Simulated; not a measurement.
# Ni2Cr2O8, PBE +U: a self-consistent calculation at fixed positions

Program: an electronic-structure code (development build), plane waves with its own PAW datasets. The cell is strained, with displaced atoms. It was generated, and needn't be a real material.

## Input

Lengths are in Å, energies in eV and positions fractional. Keys for the starting density, mixing and convergence are left out.

```yaml
crystal:
  lattice:
    - [2.710145, 4.08004, -0.028871]
    - [2.706717, -4.077753, -0.023927]
    - [0.058988, 0.003686, -6.076264]
  atoms:
    - { symbol: Ni, position: [0.954541, 0.967608, 0.976233] }
    - { symbol: Ni, position: [0.014238, 0.998979, 0.496253] }
    - { symbol: Cr, position: [0.333372, 0.625033, 0.73917] }
    - { symbol: Cr, position: [0.629863, 0.33487, 0.236643] }
    - { symbol: O, position: [0.248432, 0.770316, 0.965098] }
    - { symbol: O, position: [0.754495, 0.25788, 0.485806] }
    - { symbol: O, position: [0.735624, 0.234784, 0.003448] }
    - { symbol: O, position: [0.245349, 0.785254, 0.541798] }
    - { symbol: O, position: [0.712831, 0.767395, 0.735954] }
    - { symbol: O, position: [0.269615, 0.187268, 0.26766] }
    - { symbol: O, position: [0.785224, 0.704932, 0.239066] }
    - { symbol: O, position: [0.208031, 0.244485, 0.750262] }
kpoints:
  mp_grid: { grid: [4, 4, 3], shift: [0.5, 0.0, 0.0] }
magnetization:
  spin_polarized: true
scf:
  occupations: { method: gaussian, width: 0.0774 }
hamiltonian:
  pseudopotentials: { kind: paw }
  xc: pbe
  hubbard:
    projectors: all-electron-ortho-atomic
    sites:
      - { species: Cr, l: d, u_eff: 6.76 }
      - { species: Ni, l: d, u_eff: 1.31 }
basis:
  ecutwfc: 420
```

## Result

- Free energy: -22953.4988 eV per cell, -1912.7916 eV per atom (its zero depends on the PAW datasets)
- Energy extrapolated to zero smearing: -22953.4985 eV per cell
- Valence electrons: 112
- k-points at the start of the run: 24
- Spin: collinear
- Total spin moment of the cell: about 4.0 μB

Electrons near each atom are the smooth valence density's integral over a sphere (radii in Å: Ni 1.38, Cr 1.40, O 0.95). The spheres may overlap, only waves up to 11 Å⁻¹ are summed, and the values aren't ionic charges. The spin moments are the program's own, from other spheres that don't overlap.

| Atom | Electrons | Spin moment, μB |
|---|---|---|
| Ni 1 | 17.88 | 1.32 |
| Ni 2 | 18.18 | 1.24 |
| Cr 3 | 16.48 | 0.92 |
| Cr 4 | 16.48 | 0.90 |
| O 5 | 5.66 | -0.22 |
| O 6 | 5.59 | -0.24 |
| O 7 | 5.69 | -0.18 |
| O 8 | 5.81 | -0.16 |
| O 9 | 5.73 | -0.07 |
| O 10 | 5.80 | -0.08 |
| O 11 | 5.74 | -0.09 |
| O 12 | 5.73 | -0.05 |

Long-wave Fourier components of the smooth valence density, as the integral over the cell of the density times exp(-iG·r), in electrons:

| h k l | d, Å | Re | Im |
|---|---|---|---|
| 0 0 1 | 6.075 | -0.63 | 4.18 |
| 1 0 0 | 4.514 | 17.5 | 1.41 |
| 0 1 0 | 4.511 | 20.4 | 1.51 |
| 1 -1 0 | 4.079 | 22.5 | -4.35 |
| 1 0 1 | 3.653 | 17.0 | 10.2 |
| 0 1 1 | 3.649 | -19.4 | 2.55 |
| 0 1 -1 | 3.595 | 18.4 | 1.68 |
| 1 0 -1 | 3.594 | -19.6 | 3.62 |
| 1 -1 1 | 3.388 | -26.8 | 2.76 |
| 1 -1 -1 | 3.385 | 25.0 | 0.55 |
| 0 0 2 | 3.038 | 7.08 | 1.69 |
| 1 1 0 | 2.708 | 40.5 | 5.07 |
| 1 0 2 | 2.540 | 32.9 | 9.72 |
| 0 1 2 | 2.538 | 35.8 | 8.36 |

This state isn't known to be the ground state.
